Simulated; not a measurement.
# Sb6Sm8, r2SCAN: a self-consistent calculation at fixed positions

Program: an electronic-structure code (development build), plane waves with its own PAW datasets. The cell matches entry 1538037 of the Crystallography Open Database, at 0.975 times its volume per atom.

## Input

Lengths are in Å, energies in eV and positions fractional. Keys for the starting density, mixing and convergence are left out.

```yaml
crystal:
  lattice:
    - [-4.61010783, 4.61010783, 4.61010783]
    - [4.61010783, -4.61010783, 4.61010783]
    - [4.61010783, 4.61010783, -4.61010783]
  atoms:
    - { symbol: Sb, position: [0.25, 0.625, 0.375] }
    - { symbol: Sb, position: [0.375, 0.25, 0.625] }
    - { symbol: Sb, position: [0.75, 0.875, 0.125] }
    - { symbol: Sb, position: [0.125, 0.75, 0.875] }
    - { symbol: Sb, position: [0.625, 0.375, 0.25] }
    - { symbol: Sb, position: [0.875, 0.125, 0.75] }
    - { symbol: Sm, position: [0.148, 0.148, 0.148] }
    - { symbol: Sm, position: [0.852, 0.5, 0.0] }
    - { symbol: Sm, position: [0.5, 0.0, 0.352] }
    - { symbol: Sm, position: [0.0, 0.852, 0.5] }
    - { symbol: Sm, position: [0.352, 0.5, 0.0] }
    - { symbol: Sm, position: [0.648, 0.648, 0.648] }
    - { symbol: Sm, position: [0.0, 0.352, 0.5] }
    - { symbol: Sm, position: [0.5, 0.0, 0.852] }
kpoints:
  mp_grid: { grid: [3, 3, 3], shift: [0.0, 0.0, 0.0] }
magnetization:
  spin_polarized: false
scf:
  occupations: { method: fermi_dirac }
  lower_state_search: standard
hamiltonian:
  pseudopotentials: { kind: paw }
  xc: r2scan
basis:
  ecutwfc: 500
```

## Result

- Free energy: -105037.4930 eV per cell, -7502.6781 eV per atom (its zero depends on the PAW datasets)
- Energy extrapolated to zero smearing: -105036.9703 eV per cell
- Valence electrons: 218
- k-points at the start of the run: 14 (the crystal's symmetry wasn't imposed)
- Spin: not polarised

Electrons near each atom are the smooth valence density's integral over a sphere (radii in Å: Sb 1.40, Sm 1.40). The spheres may overlap, only waves up to 11 Å⁻¹ are summed, and the values aren't ionic charges.

| Atom | Electrons |
|---|---|
| Sb 1 | 13.37 |
| Sb 2 | 13.37 |
| Sb 3 | 13.37 |
| Sb 4 | 13.37 |
| Sb 5 | 13.37 |
| Sb 6 | 13.37 |
| Sm 7 | 13.76 |
| Sm 8 | 13.76 |
| Sm 9 | 13.76 |
| Sm 10 | 13.76 |
| Sm 11 | 13.76 |
| Sm 12 | 13.76 |
| Sm 13 | 13.76 |
| Sm 14 | 13.76 |

Long-wave Fourier components of the smooth valence density, as its integral over the cell times exp(-iG·r), in electrons:

| h k l | d, Å | Re | Im |
|---|---|---|---|
| 0 1 1 | 3.764 | -5.70 | 9.93 |
| 0 1 -2 | 3.764 | -5.72 | 9.94 |
| 0 2 -1 | 3.764 | 5.72 | 9.94 |
| 1 0 1 | 3.764 | -5.71 | 9.95 |
| 1 0 -2 | 3.764 | 5.73 | -9.97 |
| 1 1 0 | 3.764 | -5.71 | 9.95 |
| 1 1 -2 | 3.764 | 5.72 | -9.94 |
| 1 -2 0 | 3.764 | -5.73 | 9.97 |
| 1 -2 1 | 3.764 | 5.72 | -9.94 |
| 2 0 -1 | 3.764 | -5.72 | -9.95 |
| 2 -1 0 | 3.764 | 5.72 | 9.95 |
| 2 -1 -1 | 3.764 | 5.70 | 9.93 |
| 0 0 2 | 3.260 | 7.77 | -0.02 |
| 0 2 0 | 3.260 | 7.77 | -0.02 |

This state isn't known to be the ground state.
